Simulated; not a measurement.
# Se8Lu4Cd2, r2SCAN: a self-consistent calculation at fixed positions

Program: an electronic-structure code (development build), plane waves with its own PAW datasets. The cell is a known structure type with other elements put in, at an estimated volume. It was generated, and needn't be a real material.

## Input

Lengths are in Å, energies in eV and positions fractional. Keys for the starting density, mixing and convergence are left out.

```yaml
crystal:
  lattice:
    - [0.0, 5.685283, 5.685283]
    - [5.685283, 0.0, 5.685283]
    - [5.685283, 5.685283, 0.0]
  atoms:
    - { symbol: Se, position: [0.378, 0.378, 0.378] }
    - { symbol: Se, position: [0.384, 0.872, 0.872] }
    - { symbol: Se, position: [0.378, 0.378, 0.866] }
    - { symbol: Se, position: [0.872, 0.384, 0.872] }
    - { symbol: Se, position: [0.866, 0.378, 0.378] }
    - { symbol: Se, position: [0.872, 0.872, 0.872] }
    - { symbol: Se, position: [0.378, 0.866, 0.378] }
    - { symbol: Se, position: [0.872, 0.872, 0.384] }
    - { symbol: Lu, position: [0.625, 0.625, 0.625] }
    - { symbol: Lu, position: [0.125, 0.625, 0.625] }
    - { symbol: Lu, position: [0.625, 0.625, 0.125] }
    - { symbol: Lu, position: [0.625, 0.125, 0.625] }
    - { symbol: Cd, position: [0.0, 0.0, 0.0] }
    - { symbol: Cd, position: [0.25, 0.25, 0.25] }
kpoints:
  mp_grid: { grid: [3, 3, 3], shift: [0.0, 0.0, 0.0] }
magnetization:
  spin_polarized: false
scf:
  occupations: { method: fermi_dirac }
  lower_state_search: "off"
hamiltonian:
  pseudopotentials: { kind: paw }
  xc: r2scan
basis:
  ecutwfc: 500
```

## Result

- Free energy: -119359.7680 eV per cell, -8525.6977 eV per atom (its zero depends on the PAW datasets)
- Energy extrapolated to zero smearing: -119359.7674 eV per cell
- Valence electrons: 268
- k-points at the start of the run: 4
- Spin: not polarised

Electrons near each atom are the smooth valence density's integral over a sphere (radii in Å: Se 1.40, Lu 1.40, Cd 1.40). The spheres may overlap, only waves up to 11 Å⁻¹ are summed, and the values aren't ionic charges.

| Atom | Electrons |
|---|---|
| Se 1 | 15.23 |
| Se 2 | 15.23 |
| Se 3 | 15.23 |
| Se 4 | 15.23 |
| Se 5 | 15.23 |
| Se 6 | 15.23 |
| Se 7 | 15.23 |
| Se 8 | 15.23 |
| Lu 9 | 22.74 |
| Lu 10 | 22.74 |
| Lu 11 | 22.74 |
| Lu 12 | 22.74 |
| Cd 13 | 18.90 |
| Cd 14 | 18.90 |

Long-wave Fourier components of the smooth valence density, as its integral over the cell times exp(-iG·r), in electrons:

| h k l | d, Å | Re | Im |
|---|---|---|---|
| 0 0 1 | 6.565 | -16.2 | 16.2 |
| 0 1 0 | 6.565 | -16.2 | 16.2 |
| 1 0 0 | 6.565 | -16.2 | 16.2 |
| 1 1 1 | 6.565 | -16.2 | -16.2 |
| 0 1 -1 | 4.020 | 31.4 | 0.00 |
| 1 0 -1 | 4.020 | 31.4 | 0.00 |
| 1 1 2 | 4.020 | 31.4 | 0.00 |
| 1 2 1 | 4.020 | 31.4 | 0.00 |
| 1 -1 0 | 4.020 | 31.4 | 0.00 |
| 2 1 1 | 4.020 | 31.4 | 0.00 |
| 0 1 2 | 3.428 | 39.9 | 39.9 |
| 0 2 1 | 3.428 | 39.9 | 39.9 |
| 1 0 2 | 3.428 | 39.9 | 39.9 |
| 1 1 -1 | 3.428 | 39.9 | -39.9 |

This state isn't known to be the ground state.
